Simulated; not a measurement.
# PrO3Ba, PBEsol +U with spin-orbit coupling: a self-consistent calculation at fixed positions

Program: an electronic-structure code (development build), plane waves with its own PAW datasets. The cell is a known structure type with other elements put in, at an estimated volume. It was generated, and needn't be a real material.

## Input

Lengths are in Å, energies in eV and positions fractional. Keys for the starting density, mixing and convergence are left out.

```yaml
crystal:
  lattice:
    - [4.47036704, 0.0, 0.0]
    - [0.0, 4.47036704, 0.0]
    - [0.0, 0.0, 4.47036704]
  atoms:
    - { symbol: Pr, position: [0.0, 0.0, 0.0] }
    - { symbol: O, position: [0.5, 0.0, 0.0] }
    - { symbol: O, position: [0.0, 0.5, 0.0] }
    - { symbol: O, position: [0.0, 0.0, 0.5] }
    - { symbol: Ba, position: [0.5, 0.5, 0.5] }
kpoints:
  mp_grid: { grid: [4, 4, 4], shift: [0.0, 0.0, 0.0] }
magnetization:
  noncollinear: true
  spin_orbit: true
scf:
  occupations: { method: fermi_dirac }
hamiltonian:
  pseudopotentials: { kind: paw_fr }
  xc: pbesol
  hubbard:
    projectors: all-electron-ortho-atomic
    sites: [{ species: Pr, l: f, u_eff: 7.44 }]
basis:
  ecutwfc: 420
```

## Result

- Free energy: -14401.5819 eV per cell, -2880.3164 eV per atom (its zero depends on the PAW datasets)
- Energy extrapolated to zero smearing: -14401.5596 eV per cell
- Valence electrons: 41
- k-points at the start of the run: 36 (the crystal's symmetry wasn't imposed)
- Spin: spinor wavefunctions, with every site's spin moment under 0.01 μB

Electrons near each atom are the smooth valence density's integral over a sphere (radii in Å: Pr 1.40, O 0.95, Ba 1.40). The spheres may overlap, only waves up to 11 Å⁻¹ are summed, and the values aren't ionic charges.

| Atom | Electrons |
|---|---|
| Pr 1 | 10.69 |
| O 2 | 5.61 |
| O 3 | 5.61 |
| O 4 | 5.61 |
| Ba 5 | 7.29 |

Eigenvalues of the Hubbard occupation matrices (spin and orbital together):

- Pr 1 4f: 0.00 0.00 0.01 0.01 0.01 0.01 0.02 0.02 0.03 0.03 0.04 0.04 0.85 0.85

Long-wave Fourier components of the smooth valence density, as its integral over the cell times exp(-iG·r), in electrons:

| h k l | d, Å | Re | Im |
|---|---|---|---|
| 0 0 1 | 4.470 | 8.08 | 0.00 |
| 0 1 0 | 4.470 | 8.08 | 0.00 |
| 1 0 0 | 4.470 | 8.08 | 0.00 |
| 0 1 1 | 3.161 | 5.01 | 0.00 |
| 0 1 -1 | 3.161 | 5.01 | 0.00 |
| 1 0 1 | 3.161 | 5.01 | 0.00 |
| 1 0 -1 | 3.161 | 5.01 | 0.00 |
| 1 1 0 | 3.161 | 5.01 | 0.00 |
| 1 -1 0 | 3.161 | 5.01 | 0.00 |
| 1 1 1 | 2.581 | -10.2 | 0.00 |
| 1 1 -1 | 2.581 | -10.2 | 0.00 |
| 1 -1 1 | 2.581 | -10.2 | 0.00 |
| 1 -1 -1 | 2.581 | -10.2 | 0.00 |
| 0 0 2 | 2.235 | 15.2 | 0.00 |

This state isn't known to be the ground state. An open f shell has many self-consistent states, and a run often ends in a higher one.
